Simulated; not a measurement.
# O4I2Cd2Bi2, PBE: a self-consistent calculation at fixed positions

Program: an electronic-structure code (development build), plane waves with its own PAW datasets. The cell is a known structure type with other elements put in, then strained and with its atoms displaced. It was generated, and needn't be a real material.

## Input

Lengths are in Å, energies in eV and positions fractional. Keys for the starting density, mixing and convergence are left out.

```yaml
crystal:
  lattice:
    - [7.99057, -0.154161, 0.169395]
    - [-0.084106, 4.294115, -0.057767]
    - [-1.1428, -0.058245, 6.262525]
  atoms:
    - { symbol: O, position: [0.825838, 0.248058, 0.513725] }
    - { symbol: O, position: [0.166392, 0.754396, 0.445679] }
    - { symbol: O, position: [0.422982, 0.212853, 0.571206] }
    - { symbol: O, position: [0.635187, 0.729944, 0.438174] }
    - { symbol: I, position: [0.861652, 0.642799, 0.049283] }
    - { symbol: I, position: [0.150023, 0.262982, 0.949006] }
    - { symbol: Cd, position: [0.906908, 0.690587, 0.656147] }
    - { symbol: Cd, position: [0.118134, 0.269343, 0.316682] }
    - { symbol: Bi, position: [0.588661, 0.219311, 0.298811] }
    - { symbol: Bi, position: [0.408602, 0.78205, 0.7101] }
kpoints:
  mp_grid: { grid: [3, 4, 3], shift: [0.5, 0.0, 0.5] }
magnetization:
  spin_polarized: false
scf:
  occupations: { method: fermi_dirac }
  lower_state_search: "off"
hamiltonian:
  pseudopotentials: { kind: paw }
  xc: pbe
basis:
  ecutwfc: 420
```

## Result

- Free energy: -58593.5357 eV per cell, -5859.3536 eV per atom (its zero depends on the PAW datasets)
- Energy extrapolated to zero smearing: -58593.5356 eV per cell
- Valence electrons: 128
- k-points at the start of the run: 19
- Spin: not polarised

Electrons near each atom are the smooth valence density's integral over a sphere (radii in Å: O 0.95, I 1.40, Cd 1.40, Bi 1.40). The spheres may overlap, only waves up to 11 Å⁻¹ are summed, and the values aren't ionic charges.

| Atom | Electrons |
|---|---|
| O 1 | 5.58 |
| O 2 | 5.51 |
| O 3 | 5.62 |
| O 4 | 5.54 |
| I 5 | 15.22 |
| I 6 | 15.29 |
| Cd 7 | 18.72 |
| Cd 8 | 18.80 |
| Bi 9 | 12.69 |
| Bi 10 | 12.65 |

Long-wave Fourier components of the smooth valence density, as its integral over the cell times exp(-iG·r), in electrons:

| h k l | d, Å | Re | Im |
|---|---|---|---|
| 1 0 0 | 7.886 | 22.6 | -1.31 |
| 0 0 1 | 6.284 | -17.4 | -2.26 |
| 1 0 -1 | 5.347 | 10.5 | -2.07 |
| 1 0 1 | 4.572 | 11.2 | -4.49 |
| 0 1 0 | 4.291 | -12.1 | -3.65 |
| 2 0 0 | 3.943 | 6.57 | -1.68 |
| 1 -1 0 | 3.838 | 7.00 | -9.10 |
| 1 1 0 | 3.703 | -36.7 | -6.72 |
| 2 0 -1 | 3.609 | 31.6 | -4.77 |
| 0 1 -1 | 3.586 | 24.2 | -3.28 |
| 0 1 1 | 3.502 | -35.0 | -3.68 |
| 1 -1 -1 | 3.358 | 4.90 | 5.09 |
| 1 1 -1 | 3.335 | -12.8 | -5.90 |
| 1 -1 1 | 3.199 | 17.9 | -1.58 |

This state isn't known to be the ground state.
